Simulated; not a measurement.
# K4O6S2, r2SCAN: a self-consistent calculation at fixed positions

Program: an electronic-structure code (development build), plane waves with its own PAW datasets. The cell is a known structure type with other elements put in, at an estimated volume. It was generated, and needn't be a real material.

## Input

Lengths are in Å, energies in eV and positions fractional. Keys for the starting density, mixing and convergence are left out.

```yaml
crystal:
  lattice:
    - [2.997716, 5.192192, 0.0]
    - [-2.997716, 5.192192, 0.0]
    - [0.0, 0.0, 6.749754]
  atoms:
    - { symbol: K, position: [0.0, 0.0, 0.0] }
    - { symbol: O, position: [0.269, 0.1126, 0.2595] }
    - { symbol: O, position: [0.6184, 0.269, 0.2595] }
    - { symbol: O, position: [0.1126, 0.6184, 0.2595] }
    - { symbol: O, position: [0.731, 0.8874, 0.7405] }
    - { symbol: O, position: [0.3816, 0.731, 0.7405] }
    - { symbol: O, position: [0.8874, 0.3816, 0.7405] }
    - { symbol: K, position: [0.3333, 0.3334, 0.6246] }
    - { symbol: K, position: [0.6667, 0.6666, 0.3754] }
    - { symbol: S, position: [0.3333, 0.3334, 0.14428] }
    - { symbol: S, position: [0.6667, 0.6666, 0.85572] }
    - { symbol: K, position: [0.0, 0.0, 0.5] }
kpoints:
  mp_grid: { grid: [4, 4, 3], shift: [0.0, 0.0, 0.5] }
magnetization:
  spin_polarized: false
scf:
  occupations: { method: fermi_dirac, width: 0.0963 }
  lower_state_search: "off"
hamiltonian:
  pseudopotentials: { kind: paw }
  xc: r2scan
basis:
  ecutwfc: 500
```

## Result

- Free energy: -11396.1023 eV per cell, -949.6752 eV per atom (its zero depends on the PAW datasets)
- Energy extrapolated to zero smearing: -11396.1023 eV per cell
- Valence electrons: 84
- k-points at the start of the run: 26
- Spin: not polarised

Electrons near each atom are the smooth valence density's integral over a sphere (radii in Å: K 1.40, O 0.95, S 1.32). The spheres may overlap, only waves up to 11 Å⁻¹ are summed, and the values aren't ionic charges.

| Atom | Electrons |
|---|---|
| K 1 | 7.90 |
| O 2 | 5.66 |
| O 3 | 5.66 |
| O 4 | 5.66 |
| O 5 | 5.66 |
| O 6 | 5.66 |
| O 7 | 5.66 |
| K 8 | 7.87 |
| K 9 | 7.87 |
| S 10 | 6.08 |
| S 11 | 6.08 |
| K 12 | 7.91 |

Long-wave Fourier components of the smooth valence density, as the integral over the cell of the density times exp(-iG·r), in electrons:

| h k l | d, Å | Re | Im |
|---|---|---|---|
| 0 0 1 | 6.750 | -6.98 | 0.00 |
| 0 1 0 | 5.192 | 1.82 | 0.00 |
| 1 0 0 | 5.192 | 1.83 | 0.00 |
| 1 1 0 | 5.192 | 1.83 | 0.00 |
| 0 1 1 | 4.115 | -4.61 | 0.00 |
| 0 1 -1 | 4.115 | 9.49 | 0.00 |
| 1 0 1 | 4.115 | -4.62 | 0.00 |
| 1 0 -1 | 4.115 | 9.49 | 0.00 |
| 1 1 1 | 4.115 | 9.49 | 0.00 |
| 1 1 -1 | 4.115 | -4.62 | 0.00 |
| 0 0 2 | 3.375 | -18.6 | 0.00 |
| 1 -1 0 | 2.998 | 15.6 | 0.00 |
| 1 2 0 | 2.998 | 15.6 | 0.00 |
| 2 1 0 | 2.998 | 15.6 | 0.00 |

This state isn't known to be the ground state.
